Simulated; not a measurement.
# RbPt, a composed functional: a self-consistent calculation at fixed positions

Program: an electronic-structure code (development build), plane waves with its own PAW datasets. The cell is a known structure type with other elements put in, at an estimated volume. It was generated, and needn't be a real material.

## Input

Lengths are in Å, energies in eV and positions fractional. Keys for the starting density, mixing and convergence are left out.

```yaml
crystal:
  lattice:
    - [0.0, 3.204506, 3.204506]
    - [3.204506, 0.0, 3.204506]
    - [3.204506, 3.204506, 0.0]
  atoms:
    - { symbol: Rb, position: [0.0, 0.0, 0.0] }
    - { symbol: Pt, position: [0.5, 0.5, 0.5] }
kpoints:
  mp_grid: { grid: [5, 5, 5], shift: [0.0, 0.0, 0.0] }
magnetization:
  spin_polarized: false
scf:
  occupations: { method: fermi_dirac }
  lower_state_search: "off"
hamiltonian:
  pseudopotentials: { kind: paw }
  xc:
    exchange: { pbe: { weight: 1.0, kappa: 0.546, mu: 0.2646 } }
    correlation: pbesol
basis:
  ecutwfc: 420
```

## Result

- Free energy: -15881.0009 eV per cell, -7940.5005 eV per atom (its zero depends on the PAW datasets)
- Energy extrapolated to zero smearing: -15880.9209 eV per cell
- Valence electrons: 27
- k-points at the start of the run: 10
- Spin: not polarised

Electrons near each atom are the smooth valence density's integral over a sphere (radii in Å: Rb 1.40, Pt 1.40). The spheres may overlap, only waves up to 11 Å⁻¹ are summed, and the values aren't ionic charges.

| Atom | Electrons |
|---|---|
| Rb 1 | 7.51 |
| Pt 2 | 16.74 |

Long-wave Fourier components of the smooth valence density, as its integral over the cell times exp(-iG·r), in electrons:

| h k l | d, Å | Re | Im |
|---|---|---|---|
| 0 0 1 | 3.700 | -7.64 | 0.00 |
| 0 1 0 | 3.700 | -7.64 | 0.00 |
| 1 0 0 | 3.700 | -7.64 | 0.00 |
| 1 1 1 | 3.700 | -7.64 | 0.00 |
| 0 1 1 | 3.204 | 16.1 | 0.00 |
| 1 0 1 | 3.204 | 16.1 | 0.00 |
| 1 1 0 | 3.204 | 16.1 | 0.00 |
| 1 -1 0 | 2.266 | 10.4 | 0.00 |
| 0 1 -1 | 2.266 | 10.4 | 0.00 |
| 1 0 -1 | 2.266 | 10.4 | 0.00 |
| 1 1 2 | 2.266 | 10.4 | 0.00 |
| 1 2 1 | 2.266 | 10.4 | 0.00 |
| 2 1 1 | 2.266 | 10.4 | 0.00 |
| 0 1 2 | 1.932 | -4.40 | 0.00 |

This state isn't known to be the ground state.
